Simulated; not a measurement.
# In2Te4K2, a composed functional: a self-consistent calculation at fixed positions

Program: an electronic-structure code (development build), plane waves with its own PAW datasets. The cell is strained, with displaced atoms. It was generated, and needn't be a real material.

## Input

Lengths are in Å, energies in eV and positions fractional. Keys for the starting density, mixing and convergence are left out.

```yaml
crystal:
  lattice:
    - [-4.173586, 4.203988, 3.675133]
    - [4.171305, -4.167506, 3.630444]
    - [4.178552, 4.172473, -3.633073]
  atoms:
    - { symbol: In, position: [0.763591, 0.30581, 0.540236] }
    - { symbol: In, position: [0.240421, 0.730608, 0.499101] }
    - { symbol: Te, position: [0.64672, 0.158802, 0.878632] }
    - { symbol: Te, position: [0.164643, 0.315985, 0.46512] }
    - { symbol: Te, position: [0.340251, 0.843498, 0.165806] }
    - { symbol: Te, position: [0.784589, 0.628412, 0.498354] }
    - { symbol: K, position: [0.251938, 0.280331, 0.029728] }
    - { symbol: K, position: [0.717835, 0.749307, 0.971925] }
kpoints:
  mp_grid: { grid: [3, 4, 3], shift: [0.5, 0.0, 0.5] }
magnetization:
  spin_polarized: false
scf:
  occupations: { method: fermi_dirac, width: 0.0204 }
  lower_state_search: "off"
hamiltonian:
  pseudopotentials: { kind: paw }
  xc: { exchange: slater, correlation: lda }
basis:
  ecutwfc: 420
```

## Result

- Free energy: -41219.2797 eV per cell, -5152.4100 eV per atom (its zero depends on the PAW datasets)
- Energy extrapolated to zero smearing: -41219.2797 eV per cell
- Valence electrons: 108
- k-points at the start of the run: 19
- Spin: not polarised

Electrons near each atom are the smooth valence density's integral over a sphere (radii in Å: In 1.40, Te 1.40, K 1.40). The spheres may overlap, only waves up to 11 Å⁻¹ are summed, and the values aren't ionic charges.

| Atom | Electrons |
|---|---|
| In 1 | 11.72 |
| In 2 | 11.54 |
| Te 3 | 14.13 |
| Te 4 | 14.21 |
| Te 5 | 14.15 |
| Te 6 | 14.41 |
| K 7 | 7.86 |
| K 8 | 7.86 |

Long-wave Fourier components of the smooth valence density, as the integral over the cell of the density times exp(-iG·r), in electrons:

| h k l | d, Å | Re | Im |
|---|---|---|---|
| 0 0 1 | 5.917 | -17.2 | -2.90 |
| 1 -1 0 | 5.910 | -18.8 | -0.95 |
| 1 0 0 | 5.533 | -5.61 | 0.74 |
| 1 0 -1 | 5.500 | 2.74 | 1.32 |
| 0 1 0 | 5.496 | -6.32 | -2.00 |
| 0 1 -1 | 5.478 | 12.2 | -0.17 |
| 1 -1 1 | 4.188 | 5.74 | 2.06 |
| 1 -1 -1 | 4.175 | -0.37 | 5.57 |
| 1 1 -1 | 3.653 | 12.4 | 8.21 |
| 1 0 1 | 3.345 | -36.0 | -0.42 |
| 2 -1 0 | 3.343 | 32.2 | 3.76 |
| 0 1 1 | 3.333 | 32.1 | -1.35 |
| 2 -1 -1 | 3.332 | -27.5 | -2.35 |
| 1 0 -2 | 3.323 | 21.4 | 5.37 |

This state isn't known to be the ground state.
